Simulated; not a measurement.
# CrO2H, r2SCAN: a self-consistent calculation at fixed positions

Program: an electronic-structure code (development build), plane waves with its own PAW datasets. The cell is strained, with displaced atoms. It was generated, and needn't be a real material.

## Input

Lengths are in Å, energies in eV and positions fractional. Keys for the starting density, mixing and convergence are left out.

```yaml
crystal:
  lattice:
    - [3.004887, -0.008456, 0.013394]
    - [-1.509767, 2.654756, 0.026474]
    - [0.025045, -1.709358, 4.457863]
  atoms:
    - { symbol: Cr, position: [0.014403, 0.01789, 0.002695] }
    - { symbol: O, position: [0.581644, 0.194238, 0.793664] }
    - { symbol: O, position: [0.403233, 0.81296, 0.236294] }
    - { symbol: H, position: [0.486924, 0.989547, 0.466897] }
kpoints:
  mp_grid: { grid: [7, 7, 4], shift: [0.5, 0.5, 0.5] }
magnetization:
  spin_polarized: false
scf:
  occupations: { method: fermi_dirac, width: 0.0122 }
  lower_state_search: "off"
hamiltonian:
  pseudopotentials: { kind: paw }
  xc: r2scan
basis:
  ecutwfc: 500
```

## Result

- Free energy: -4535.7529 eV per cell, -1133.9382 eV per atom (its zero depends on the PAW datasets)
- Energy extrapolated to zero smearing: -4535.7510 eV per cell
- Valence electrons: 27
- k-points at the start of the run: 98
- Spin: not polarised

Electrons near each atom are the smooth valence density's integral over a sphere (radii in Å: Cr 1.40, O 0.95, H 0.66). The spheres may overlap, only waves up to 11 Å⁻¹ are summed, and the values aren't ionic charges.

| Atom | Electrons |
|---|---|
| Cr 1 | 13.97 |
| O 2 | 5.76 |
| O 3 | 5.89 |
| H 4 | 0.93 |

Long-wave Fourier components of the smooth valence density, as the integral over the cell of the density times exp(-iG·r), in electrons:

| h k l | d, Å | Re | Im |
|---|---|---|---|
| 0 0 1 | 4.479 | 12.5 | -0.50 |
| 0 1 -1 | 2.587 | 1.08 | -1.25 |
| 1 -1 0 | 2.574 | 1.48 | -0.28 |
| 1 0 0 | 2.570 | 1.10 | -1.11 |
| 0 1 0 | 2.487 | 11.3 | -0.94 |
| 1 -1 1 | 2.437 | 11.7 | 0.05 |
| 1 0 -1 | 2.414 | 11.1 | -0.24 |
| 0 0 2 | 2.239 | 1.23 | 1.12 |
| 1 0 1 | 2.080 | 2.87 | -0.42 |
| 1 -1 -1 | 2.071 | 2.62 | -0.60 |
| 0 1 -2 | 2.055 | 2.95 | -1.39 |
| 0 1 1 | 1.911 | 11.5 | -1.58 |
| 1 -1 2 | 1.872 | 11.1 | -0.85 |
| 1 0 -2 | 1.853 | 10.9 | 1.02 |

This state isn't known to be the ground state. Spin polarisation was switched off, and a magnetic state may lie much lower.
